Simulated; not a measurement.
# F6Mo2K2, r2SCAN: a self-consistent calculation at fixed positions

Program: an electronic-structure code (development build), plane waves with its own PAW datasets. The cell is a slab in vacuum. It was generated, and needn't be a real material.

## Input

Lengths are in Å, energies in eV and positions fractional. Keys for the starting density, mixing and convergence are left out.

```yaml
crystal:
  lattice:
    - [5.753055, 0.0, 0.0]
    - [2.615261, 4.994029, 0.0]
    - [0.0, 0.0, 15.144709]
  atoms:
    - { symbol: F, position: [0.991083, 0.984782, 0.205976] }
    - { symbol: F, position: [0.70192, 0.731312, 0.053373] }
    - { symbol: F, position: [0.520503, 0.537258, 0.205001] }
    - { symbol: F, position: [0.167387, 0.236724, 0.043264] }
    - { symbol: F, position: [0.991464, 0.506645, 0.227535] }
    - { symbol: F, position: [0.681927, 0.23739, 0.031543] }
    - { symbol: Mo, position: [0.109923, 0.737834, 0.295178] }
    - { symbol: K, position: [0.471277, 0.048411, 0.21904] }
    - { symbol: K, position: [0.198099, 0.704358, 0.038514] }
    - { symbol: Mo, position: [0.830423, 0.382999, 0.126314] }
kpoints:
  mp_grid: { grid: [4, 4, 1], shift: [0.0, 0.5, 0.0] }
magnetization:
  spin_polarized: false
scf:
  occupations: { method: fermi_dirac, width: 0.0894 }
  lower_state_search: "off"
hamiltonian:
  pseudopotentials: { kind: paw }
  xc: r2scan
basis:
  ecutwfc: 500
```

## Result

- Free energy: -17876.8198 eV per cell, -1787.6820 eV per atom (its zero depends on the PAW datasets)
- Energy extrapolated to zero smearing: -17876.6437 eV per cell
- Valence electrons: 88
- k-points at the start of the run: 8
- Spin: not polarised

Electrons near each atom are the smooth valence density's integral over a sphere (radii in Å: F 0.96, Mo 1.40, K 1.40). The spheres may overlap, only waves up to 11 Å⁻¹ are summed, and the values aren't ionic charges.

| Atom | Electrons |
|---|---|
| F 1 | 6.82 |
| F 2 | 6.69 |
| F 3 | 6.75 |
| F 4 | 6.69 |
| F 5 | 6.78 |
| F 6 | 6.70 |
| Mo 7 | 12.79 |
| K 8 | 7.83 |
| K 9 | 7.80 |
| Mo 10 | 12.65 |

Long-wave Fourier components of the smooth valence density, as its integral over the cell times exp(-iG·r), in electrons:

| h k l | d, Å | Re | Im |
|---|---|---|---|
| 0 0 1 | 15.145 | 40.8 | -59.0 |
| 0 0 2 | 7.572 | -11.4 | -31.8 |
| 1 0 0 | 5.096 | 14.1 | 2.93 |
| 0 0 3 | 5.048 | 3.01 | 1.49 |
| 0 1 0 | 4.994 | -10.1 | 4.07 |
| 1 1 0 | 4.871 | 7.75 | -1.34 |
| 1 0 1 | 4.830 | 2.10 | -3.14 |
| 1 0 -1 | 4.830 | 1.01 | 20.0 |
| 0 1 1 | 4.743 | -0.22 | -1.27 |
| 0 1 -1 | 4.743 | -12.7 | -14.6 |
| 1 1 1 | 4.637 | 1.45 | -14.5 |
| 1 1 -1 | 4.637 | 0.90 | -3.34 |
| 1 0 2 | 4.228 | 6.25 | 4.65 |
| 1 0 -2 | 4.228 | -18.5 | 5.30 |

This state isn't known to be the ground state.
